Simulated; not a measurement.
# Y2Si2O7, PBE: a self-consistent calculation at fixed positions

Program: an electronic-structure code (development build), plane waves with its own PAW datasets. The cell is strained, with displaced atoms. It was generated, and needn't be a real material.

## Input

Lengths are in Å, energies in eV and positions fractional. Keys for the starting density, mixing and convergence are left out.

```yaml
crystal:
  lattice:
    - [3.442769, 4.60081, -0.061222]
    - [3.397184, -4.565871, -0.031876]
    - [1.017301, 0.020004, -4.517631]
  atoms:
    - { symbol: "Y", position: [0.294779, 0.720918, 0.958733] }
    - { symbol: "Y", position: [0.678899, 0.307359, 0.019836] }
    - { symbol: Si, position: [0.177402, 0.22271, 0.596727] }
    - { symbol: Si, position: [0.815878, 0.820106, 0.359048] }
    - { symbol: O, position: [0.010577, 0.998885, 0.472853] }
    - { symbol: O, position: [0.341863, 0.365113, 0.28313] }
    - { symbol: O, position: [0.59632, 0.595883, 0.754507] }
    - { symbol: O, position: [0.409211, 0.082092, 0.801123] }
    - { symbol: O, position: [0.936686, 0.629242, 0.188434] }
    - { symbol: O, position: [0.633409, 0.944273, 0.223108] }
    - { symbol: O, position: [0.078046, 0.383366, 0.776288] }
kpoints:
  mp_grid: { grid: [4, 4, 4], shift: [0.5, 0.5, 0.5] }
magnetization:
  spin_polarized: false
scf:
  occupations: { method: fermi_dirac }
  lower_state_search: "off"
hamiltonian:
  pseudopotentials: { kind: paw }
  xc: pbe
basis:
  ecutwfc: 420
```

## Result

- Free energy: -12954.5123 eV per cell, -1177.6829 eV per atom (its zero depends on the PAW datasets)
- Energy extrapolated to zero smearing: -12954.5123 eV per cell
- Valence electrons: 72
- k-points at the start of the run: 32
- Spin: not polarised

Electrons near each atom are the smooth valence density's integral over a sphere (radii in Å: Y 1.40, Si 1.40, O 0.95). The spheres may overlap, only waves up to 11 Å⁻¹ are summed, and the values aren't ionic charges.

| Atom | Electrons |
|---|---|
| Y 1 | 9.33 |
| Y 2 | 9.23 |
| Si 3 | 7.34 |
| Si 4 | 6.93 |
| O 5 | 6.10 |
| O 6 | 5.89 |
| O 7 | 5.71 |
| O 8 | 5.78 |
| O 9 | 5.88 |
| O 10 | 5.91 |
| O 11 | 5.96 |

Long-wave Fourier components of the smooth valence density, as the integral over the cell of the density times exp(-iG·r), in electrons:

| h k l | d, Å | Re | Im |
|---|---|---|---|
| 1 0 0 | 5.405 | -4.49 | -1.66 |
| 0 1 0 | 5.363 | -3.75 | -1.34 |
| 1 -1 0 | 4.583 | 0.07 | -0.78 |
| 0 0 1 | 4.503 | 11.1 | -0.07 |
| 1 0 1 | 3.844 | -1.94 | -1.82 |
| 0 1 1 | 3.811 | -4.54 | -1.47 |
| 1 1 0 | 3.326 | -3.24 | 2.84 |
| 1 -1 1 | 3.222 | -18.8 | -5.41 |
| 1 -1 -1 | 3.202 | -16.9 | -1.10 |
| 0 1 -1 | 3.173 | -10.4 | 4.38 |
| 1 0 -1 | 3.172 | -14.6 | 4.25 |
| 1 1 1 | 3.034 | 17.7 | 1.84 |
| 2 -1 0 | 2.785 | 6.09 | 0.49 |
| 1 -2 0 | 2.768 | 1.40 | 1.92 |

This state isn't known to be the ground state.
